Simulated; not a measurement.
# Ti4C2S2, PBE +U with spin-orbit coupling: a self-consistent calculation at fixed positions

Program: an electronic-structure code (development build), plane waves with its own PAW datasets. The cell is strained, with displaced atoms. It was generated, and needn't be a real material.

## Input

Lengths are in Å, energies in eV and positions fractional. Keys for the starting density, mixing and convergence are left out.

```yaml
crystal:
  lattice:
    - [1.567456, 2.817222, 0.047086]
    - [-1.50717, 2.782416, 0.066173]
    - [-0.066596, 0.228154, 10.657685]
  atoms:
    - { symbol: Ti, position: [0.346924, 0.350769, 0.099455], spin: 1, spin_axis: [0.48614, 0.87376, 0.0146] }
    - { symbol: Ti, position: [0.66765, 0.668979, 0.599499], spin: 1, spin_axis: [0.48614, 0.87376, 0.0146] }
    - { symbol: Ti, position: [0.341349, 0.347648, 0.406498], spin: 1, spin_axis: [0.48614, 0.87376, 0.0146] }
    - { symbol: Ti, position: [0.664644, 0.660335, 0.896094], spin: 1, spin_axis: [0.48614, 0.87376, 0.0146] }
    - { symbol: C, position: [0.001239, 0.009573, 0.999809] }
    - { symbol: C, position: [0.995976, 0.987557, 0.502943] }
    - { symbol: S, position: [0.647613, 0.676502, 0.252249] }
    - { symbol: S, position: [0.326668, 0.347438, 0.748912] }
kpoints:
  mp_grid: { grid: [7, 7, 2], shift: [0.5, 0.0, 0.5] }
magnetization:
  noncollinear: true
  spin_orbit: true
scf:
  occupations: { method: gaussian, width: 0.0497 }
hamiltonian:
  pseudopotentials: { kind: paw_fr }
  xc: pbe
  hubbard:
    projectors: all-electron-ortho-atomic
    sites: [{ species: Ti, l: d, u_eff: 4.1 }]
basis:
  ecutwfc: 420
```

## Result

- Free energy: -12297.1856 eV per cell, -1537.1482 eV per atom (its zero depends on the PAW datasets)
- Energy extrapolated to zero smearing: -12297.1848 eV per cell
- Valence electrons: 68
- k-points at the start of the run: 98
- Spin: spinor wavefunctions
- Total spin moment of the cell: about (0.0, 0.0, 0.0) μB

Electrons near each atom are the smooth valence density's integral over a sphere (radii in Å: Ti 1.40, C 1.06, S 1.32). The spheres may overlap, only waves up to 11 Å⁻¹ are summed, and the values aren't ionic charges. The spin moments are the program's own, under a smooth weight round each atom that overlaps its neighbours', so an atom can show some of a neighbour's spin and they needn't add up to the total.

| Atom | Electrons | Spin moment (x, y, z), μB |
|---|---|---|
| Ti 1 | 11.57 | 0.00, 0.00, 0.00 |
| Ti 2 | 11.67 | 0.02, 0.00, 0.01 |
| Ti 3 | 11.63 | 0.01, 0.00, 0.01 |
| Ti 4 | 11.60 | 0.00, 0.00, 0.00 |
| C 5 | 4.11 | 0.00, 0.00, 0.00 |
| C 6 | 4.15 | 0.00, 0.00, 0.00 |
| S 7 | 5.78 | 0.00, 0.00, 0.00 |
| S 8 | 5.85 | 0.00, 0.00, 0.00 |

Eigenvalues of the Hubbard occupation matrices (spin and orbital together):

- Ti 1 3d: 0.23 0.23 0.25 0.26 0.28 0.28 0.33 0.33 0.33 0.33
- Ti 2 3d: 0.25 0.25 0.26 0.27 0.30 0.30 0.30 0.31 0.32 0.33
- Ti 3 3d: 0.24 0.24 0.27 0.28 0.28 0.29 0.31 0.31 0.33 0.33
- Ti 4 3d: 0.24 0.24 0.25 0.26 0.27 0.28 0.33 0.33 0.35 0.35

Long-wave Fourier components of the smooth valence density, as its integral over the cell times exp(-iG·r), in electrons:

| h k l | d, Å | Re | Im |
|---|---|---|---|
| 0 0 1 | 10.650 | -0.56 | 0.69 |
| 0 0 2 | 5.325 | 10.5 | -0.16 |
| 0 0 3 | 3.550 | -1.34 | -0.27 |
| 1 1 0 | 2.797 | -9.00 | 0.93 |
| 1 1 1 | 2.734 | 11.0 | -1.74 |
| 1 0 0 | 2.720 | -12.1 | 0.31 |
| 1 1 -1 | 2.678 | -9.34 | 0.72 |
| 0 1 0 | 2.669 | -12.3 | 0.84 |
| 0 0 4 | 2.663 | -12.2 | -0.08 |
| 1 0 1 | 2.641 | -9.46 | 0.56 |
| 1 0 -1 | 2.630 | 9.26 | -0.56 |
| 0 1 1 | 2.608 | -9.26 | -0.24 |
| 0 1 -1 | 2.570 | 8.85 | -0.49 |
| 1 1 2 | 2.520 | 3.08 | 1.07 |

This state isn't known to be the ground state.
